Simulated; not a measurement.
# O3NiNd, r2SCAN: a self-consistent calculation at fixed positions

Program: an electronic-structure code (development build), plane waves with its own PAW datasets. The cell is a known structure type with other elements put in, at an estimated volume. It was generated, and needn't be a real material.

## Input

Lengths are in Å, energies in eV and positions fractional. Keys for the starting density, mixing and convergence are left out.

```yaml
crystal:
  lattice:
    - [3.723417, 0.0, 0.0]
    - [0.0, 3.723417, 0.0]
    - [0.0, 0.0, 3.723417]
  atoms:
    - { symbol: O, position: [0.5, 0.5, 0.0] }
    - { symbol: O, position: [0.0, 0.5, 0.5] }
    - { symbol: O, position: [0.5, 0.0, 0.5] }
    - { symbol: Ni, position: [0.5, 0.5, 0.5] }
    - { symbol: Nd, position: [0.0, 0.0, 0.0] }
kpoints:
  mp_grid: { grid: [5, 5, 5], shift: [0.0, 0.0, 0.0] }
magnetization:
  spin_polarized: false
scf:
  occupations: { method: fermi_dirac }
  lower_state_search: "off"
hamiltonian:
  pseudopotentials: { kind: paw }
  xc: r2scan
basis:
  ecutwfc: 500
```

## Result

- Free energy: -14897.2582 eV per cell, -2979.4516 eV per atom (its zero depends on the PAW datasets)
- Energy extrapolated to zero smearing: -14897.0381 eV per cell
- Valence electrons: 50
- k-points at the start of the run: 10
- Spin: not polarised

Electrons near each atom are the smooth valence density's integral over a sphere (radii in Å: O 0.95, Ni 1.38, Nd 1.40). The spheres may overlap, only waves up to 11 Å⁻¹ are summed, and the values aren't ionic charges.

| Atom | Electrons |
|---|---|
| O 1 | 5.78 |
| O 2 | 5.78 |
| O 3 | 5.78 |
| Ni 4 | 19.35 |
| Nd 5 | 11.43 |

Long-wave Fourier components of the smooth valence density, as the integral over the cell of the density times exp(-iG·r), in electrons:

| h k l | d, Å | Re | Im |
|---|---|---|---|
| 0 0 1 | 3.723 | -11.5 | 0.00 |
| 0 1 0 | 3.723 | -11.5 | 0.00 |
| 1 0 0 | 3.723 | -11.5 | 0.00 |
| 0 1 1 | 2.633 | 13.9 | 0.00 |
| 0 1 -1 | 2.633 | 13.9 | 0.00 |
| 1 0 1 | 2.633 | 13.9 | 0.00 |
| 1 0 -1 | 2.633 | 13.9 | 0.00 |
| 1 1 0 | 2.633 | 13.9 | 0.00 |
| 1 -1 0 | 2.633 | 13.9 | 0.00 |
| 1 1 1 | 2.150 | 2.70 | 0.00 |
| 1 1 -1 | 2.150 | 2.70 | 0.00 |
| 1 -1 1 | 2.150 | 2.70 | 0.00 |
| 1 -1 -1 | 2.150 | 2.70 | 0.00 |
| 0 0 2 | 1.862 | 20.5 | 0.00 |

A later search on this cell and these settings reached a state 20 meV per atom lower, so the state above isn't the ground state. Spin polarisation was switched off, and a magnetic state may lie much lower.
